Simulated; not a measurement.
# Li4Ge6Dy6, PBE: a self-consistent calculation at fixed positions

Program: an electronic-structure code (development build), plane waves with its own PAW datasets. The cell is a known structure type with other elements put in, then strained and with its atoms displaced. It was generated, and needn't be a real material.

## Input

Lengths are in Å, energies in eV and positions fractional. Keys for the starting density, mixing and convergence are left out.

```yaml
crystal:
  lattice:
    - [3.889119, -0.056691, 0.094615]
    - [2.019558, -5.332582, 0.082519]
    - [-0.335823, 0.09447, -14.909458]
  atoms:
    - { symbol: Li, position: [0.677336, 0.561991, 0.912972] }
    - { symbol: Li, position: [0.317365, 0.406704, 0.425127] }
    - { symbol: Li, position: [0.272641, 0.443523, 0.077044] }
    - { symbol: Li, position: [0.737771, 0.576706, 0.574004] }
    - { symbol: Ge, position: [0.093902, 0.792592, 0.961998] }
    - { symbol: Ge, position: [0.846184, 0.244864, 0.468754] }
    - { symbol: Ge, position: [0.836296, 0.292454, 0.038752] }
    - { symbol: Ge, position: [0.14974, 0.717523, 0.543844] }
    - { symbol: Dy, position: [0.427656, 0.154581, 0.895444] }
    - { symbol: Dy, position: [0.549325, 0.842732, 0.393575] }
    - { symbol: Dy, position: [0.628379, 0.829927, 0.107088] }
    - { symbol: Dy, position: [0.406973, 0.163824, 0.613841] }
    - { symbol: Dy, position: [0.166691, 0.706582, 0.737292] }
    - { symbol: Dy, position: [0.854468, 0.243916, 0.239032] }
    - { symbol: Ge, position: [0.830986, 0.348978, 0.762478] }
    - { symbol: Ge, position: [0.204907, 0.67204, 0.243355] }
kpoints:
  mp_grid: { grid: [5, 4, 2], shift: [0.5, 0.0, 0.5] }
magnetization:
  spin_polarized: false
scf:
  occupations: { method: fermi_dirac }
  lower_state_search: "off"
hamiltonian:
  pseudopotentials: { kind: paw }
  xc: pbe
basis:
  ecutwfc: 420
```

## Result

- Free energy: -90205.4051 eV per cell, -5637.8378 eV per atom (its zero depends on the PAW datasets)
- Energy extrapolated to zero smearing: -90203.1473 eV per cell
- Valence electrons: 216
- k-points at the start of the run: 20
- Spin: not polarised

Electrons near each atom are the smooth valence density's integral over a sphere (radii in Å: Li 1.40, Ge 1.40, Dy 1.40). The spheres may overlap, only waves up to 11 Å⁻¹ are summed, and the values aren't ionic charges.

| Atom | Electrons |
|---|---|
| Li 1 | 3.37 |
| Li 2 | 3.56 |
| Li 3 | 3.61 |
| Li 4 | 3.74 |
| Ge 5 | 13.07 |
| Ge 6 | 13.11 |
| Ge 7 | 13.15 |
| Ge 8 | 13.16 |
| Dy 9 | 17.97 |
| Dy 10 | 17.93 |
| Dy 11 | 17.98 |
| Dy 12 | 17.96 |
| Dy 13 | 17.97 |
| Dy 14 | 17.93 |
| Ge 15 | 13.13 |
| Ge 16 | 13.04 |

Long-wave Fourier components of the smooth valence density, as its integral over the cell times exp(-iG·r), in electrons:

| h k l | d, Å | Re | Im |
|---|---|---|---|
| 0 0 1 | 14.896 | 1.97 | 1.55 |
| 0 0 2 | 7.448 | 5.93 | -6.69 |
| 0 1 0 | 5.302 | 7.49 | 0.35 |
| 0 1 -1 | 5.014 | -8.85 | 3.48 |
| 0 1 1 | 4.976 | 11.7 | -6.76 |
| 0 0 3 | 4.965 | -2.31 | 1.62 |
| 0 1 -2 | 4.344 | 13.6 | -6.34 |
| 0 1 2 | 4.295 | 19.5 | 5.29 |
| 0 0 4 | 3.724 | 18.0 | 7.85 |
| 1 1 0 | 3.682 | 14.2 | 1.78 |
| 0 1 -3 | 3.646 | -17.5 | -1.17 |
| 1 0 0 | 3.615 | 0.53 | 1.93 |
| 1 1 -1 | 3.615 | 18.9 | 5.43 |
| 0 1 3 | 3.603 | 25.2 | 13.9 |

This state isn't known to be the ground state.
